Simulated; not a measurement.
# In2Si2O7, PBE with spin-orbit coupling: a self-consistent calculation at fixed positions

Program: an electronic-structure code (development build), plane waves with its own PAW datasets. The cell is a crystal's, with a point defect. It was generated, and needn't be a real material.

## Input

Lengths are in Å, energies in eV and positions fractional. Keys for the starting density, mixing and convergence are left out.

```yaml
crystal:
  lattice:
    - [3.397854, 4.440098, -0.039939]
    - [3.299492, -4.364349, 0.049574]
    - [1.058719, 0.059776, -4.674664]
  atoms:
    - { symbol: In, position: [0.306194, 0.684292, 0.999824] }
    - { symbol: Si, position: [0.699982, 0.32643, 0.98644] }
    - { symbol: Si, position: [0.233217, 0.2358, 0.59932] }
    - { symbol: In, position: [0.788153, 0.783168, 0.396942] }
    - { symbol: O, position: [0.986575, 0.008349, 0.500426] }
    - { symbol: O, position: [0.403505, 0.395072, 0.274571] }
    - { symbol: O, position: [0.606189, 0.600279, 0.71019] }
    - { symbol: O, position: [0.38685, 0.077324, 0.791922] }
    - { symbol: O, position: [0.940484, 0.610948, 0.210895] }
    - { symbol: O, position: [0.627146, 0.92613, 0.203145] }
    - { symbol: O, position: [0.086771, 0.398694, 0.784654] }
kpoints:
  mp_grid: { grid: [4, 4, 4], shift: [0.0, 0.0, 0.0] }
magnetization:
  noncollinear: true
  spin_orbit: true
scf:
  occupations: { method: fermi_dirac }
hamiltonian:
  pseudopotentials: { kind: paw_fr }
  xc: pbe
basis:
  ecutwfc: 420
```

## Result

- Free energy: -16433.2607 eV per cell, -1493.9328 eV per atom (its zero depends on the PAW datasets)
- Energy extrapolated to zero smearing: -16433.2544 eV per cell
- Valence electrons: 76
- k-points at the start of the run: 36
- Spin: spinor wavefunctions, with every site's spin moment under 0.01 μB

Electrons near each atom are the smooth valence density's integral over a sphere (radii in Å: In 1.40, Si 1.40, O 0.95). The spheres may overlap, only waves up to 11 Å⁻¹ are summed, and the values aren't ionic charges.

| Atom | Electrons |
|---|---|
| In 1 | 11.60 |
| Si 2 | 2.84 |
| Si 3 | 6.29 |
| In 4 | 15.28 |
| O 5 | 6.08 |
| O 6 | 5.77 |
| O 7 | 5.85 |
| O 8 | 5.75 |
| O 9 | 5.90 |
| O 10 | 5.84 |
| O 11 | 5.81 |

Long-wave Fourier components of the smooth valence density, as its integral over the cell times exp(-iG·r), in electrons:

| h k l | d, Å | Re | Im |
|---|---|---|---|
| 1 0 0 | 5.290 | -3.07 | 0.50 |
| 0 1 0 | 5.203 | -4.88 | 15.0 |
| 0 0 1 | 4.676 | 0.14 | -4.65 |
| 1 -1 0 | 4.401 | 11.2 | 5.68 |
| 1 0 1 | 3.889 | 2.37 | -15.0 |
| 0 1 1 | 3.798 | 2.13 | 0.10 |
| 1 1 0 | 3.267 | -10.3 | 5.21 |
| 1 -1 1 | 3.238 | -22.0 | 0.47 |
| 0 1 -1 | 3.227 | -17.3 | 2.47 |
| 1 0 -1 | 3.214 | -17.8 | -10.9 |
| 1 -1 -1 | 3.172 | -21.8 | 8.51 |
| 1 1 1 | 3.005 | 19.5 | 1.78 |
| 2 -1 0 | 2.694 | 2.73 | 10.4 |
| 1 -2 0 | 2.659 | 4.79 | -2.37 |

This state isn't known to be the ground state.
